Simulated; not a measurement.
# Ge2Zn2P4, PBE: a self-consistent calculation at fixed positions

Program: an electronic-structure code (development build), plane waves with its own PAW datasets. The cell matches entry 2310649 of the Crystallography Open Database, at 0.985 times its volume per atom.

## Input

Lengths are in Å, energies in eV and positions fractional. Keys for the starting density, mixing and convergence are left out.

```yaml
crystal:
  lattice:
    - [0.0, 5.432106, 0.0]
    - [5.432106, 0.0, 0.0]
    - [2.716053, 2.716053, -5.352514]
  atoms:
    - { symbol: Ge, position: [0.5, 0.5, 0.0] }
    - { symbol: Ge, position: [0.25, 0.75, 0.5] }
    - { symbol: Zn, position: [0.0, 0.0, 0.0] }
    - { symbol: Zn, position: [0.75, 0.25, 0.5] }
    - { symbol: P, position: [0.375, 0.389, 0.75] }
    - { symbol: P, position: [0.611, 0.125, 0.25] }
    - { symbol: P, position: [0.875, 0.861, 0.75] }
    - { symbol: P, position: [0.139, 0.625, 0.25] }
kpoints:
  mp_grid: { grid: [4, 4, 4], shift: [0.0, 0.0, 0.5] }
magnetization:
  spin_polarized: false
scf:
  occupations: { method: fermi_dirac }
  lower_state_search: "off"
hamiltonian:
  pseudopotentials: { kind: paw }
  xc: pbe
basis:
  ecutwfc: 420
```

## Result

- Free energy: -18252.4455 eV per cell, -2281.5557 eV per atom (its zero depends on the PAW datasets)
- Energy extrapolated to zero smearing: -18252.4454 eV per cell
- Valence electrons: 72
- k-points at the start of the run: 11
- Spin: not polarised

Electrons near each atom are the smooth valence density's integral over a sphere (radii in Å: Ge 1.40, Zn 1.40, P 1.39). The spheres may overlap, only waves up to 11 Å⁻¹ are summed, and the values aren't ionic charges.

| Atom | Electrons |
|---|---|
| Ge 1 | 13.33 |
| Ge 2 | 13.33 |
| Zn 3 | 11.51 |
| Zn 4 | 11.51 |
| P 5 | 4.71 |
| P 6 | 4.71 |
| P 7 | 4.71 |
| P 8 | 4.71 |

Long-wave Fourier components of the smooth valence density, as its integral over the cell times exp(-iG·r), in electrons:

| h k l | d, Å | Re | Im |
|---|---|---|---|
| 0 1 0 | 4.844 | -1.94 | 1.94 |
| 0 1 1 | 4.844 | -1.94 | -1.94 |
| 1 0 0 | 4.844 | -1.94 | -1.94 |
| 1 0 1 | 4.844 | -1.94 | 1.94 |
| 1 1 0 | 3.121 | 36.9 | 7.85 |
| 1 1 2 | 3.121 | 36.9 | -7.85 |
| 1 -1 1 | 3.121 | 36.9 | 7.85 |
| 1 -1 -1 | 3.121 | 36.9 | -7.85 |
| 0 1 2 | 2.982 | -0.92 | 0.92 |
| 0 1 -1 | 2.982 | -0.92 | -0.92 |
| 1 0 2 | 2.982 | -0.92 | -0.92 |
| 1 0 -1 | 2.982 | -0.92 | 0.92 |
| 0 2 1 | 2.716 | 28.5 | 0.00 |
| 2 0 1 | 2.716 | 28.5 | 0.00 |

This state isn't known to be the ground state.
